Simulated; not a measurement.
# Nb5EuPb2, PBE: a self-consistent calculation at fixed positions

Program: an electronic-structure code (development build), plane waves with its own PAW datasets. The cell is a crystal's, with a point defect. It was generated, and needn't be a real material.

## Input

Lengths are in Å, energies in eV and positions fractional. Keys for the starting density, mixing and convergence are left out.

```yaml
crystal:
  lattice:
    - [5.634226, 0.003274, 0.000383]
    - [0.003274, 5.638131, 0.000142]
    - [0.000383, 0.000142, 5.654789]
  atoms:
    - { symbol: Nb, position: [0.234945, 0.983657, 0.490445] }
    - { symbol: Nb, position: [0.509855, 0.752149, 0.013527] }
    - { symbol: Nb, position: [0.775149, 0.002084, 0.489136] }
    - { symbol: Nb, position: [0.523581, 0.25227, 0.981072] }
    - { symbol: Eu, position: [0.012613, 0.498615, 0.753494] }
    - { symbol: Nb, position: [0.011037, 0.49946, 0.251739] }
    - { symbol: Pb, position: [0.986133, 0.984199, 0.021456] }
    - { symbol: Pb, position: [0.502006, 0.515003, 0.499144] }
kpoints:
  mp_grid: { grid: [3, 3, 3], shift: [0.0, 0.5, 0.0] }
magnetization:
  spin_polarized: false
scf:
  occupations: { method: fermi_dirac, width: 0.0174 }
  lower_state_search: "off"
hamiltonian:
  pseudopotentials: { kind: paw }
  xc: pbe
basis:
  ecutwfc: 420
```

## Result

- Free energy: -55331.5053 eV per cell, -6916.4382 eV per atom (its zero depends on the PAW datasets)
- Energy extrapolated to zero smearing: -55331.4909 eV per cell
- Valence electrons: 110
- k-points at the start of the run: 14
- Spin: not polarised

Electrons near each atom are the smooth valence density's integral over a sphere (radii in Å: Nb 1.40, Eu 1.40, Pb 1.40). The spheres may overlap, only waves up to 11 Å⁻¹ are summed, and the values aren't ionic charges.

| Atom | Electrons |
|---|---|
| Nb 1 | 11.23 |
| Nb 2 | 11.18 |
| Nb 3 | 11.24 |
| Nb 4 | 11.16 |
| Eu 5 | 14.99 |
| Nb 6 | 11.22 |
| Pb 7 | 12.26 |
| Pb 8 | 12.20 |

Long-wave Fourier components of the smooth valence density, as its integral over the cell times exp(-iG·r), in electrons:

| h k l | d, Å | Re | Im |
|---|---|---|---|
| 0 0 1 | 5.655 | 0.00 | 0.88 |
| 0 1 0 | 5.638 | -3.56 | 3.02 |
| 1 0 0 | 5.634 | 6.24 | 1.44 |
| 0 1 1 | 3.993 | 3.29 | -6.29 |
| 0 1 -1 | 3.993 | -0.81 | 4.86 |
| 1 0 1 | 3.991 | -0.05 | 4.10 |
| 1 0 -1 | 3.991 | -0.86 | 1.12 |
| 1 1 0 | 3.988 | 2.23 | 2.15 |
| 1 -1 0 | 3.983 | -1.13 | 2.33 |
| 1 1 1 | 3.259 | -3.92 | -1.78 |
| 1 1 -1 | 3.259 | -0.96 | 6.25 |
| 1 -1 1 | 3.256 | -0.69 | -4.86 |
| 1 -1 -1 | 3.256 | -3.05 | 3.69 |
| 0 0 2 | 2.827 | 23.5 | 0.81 |

This state isn't known to be the ground state.
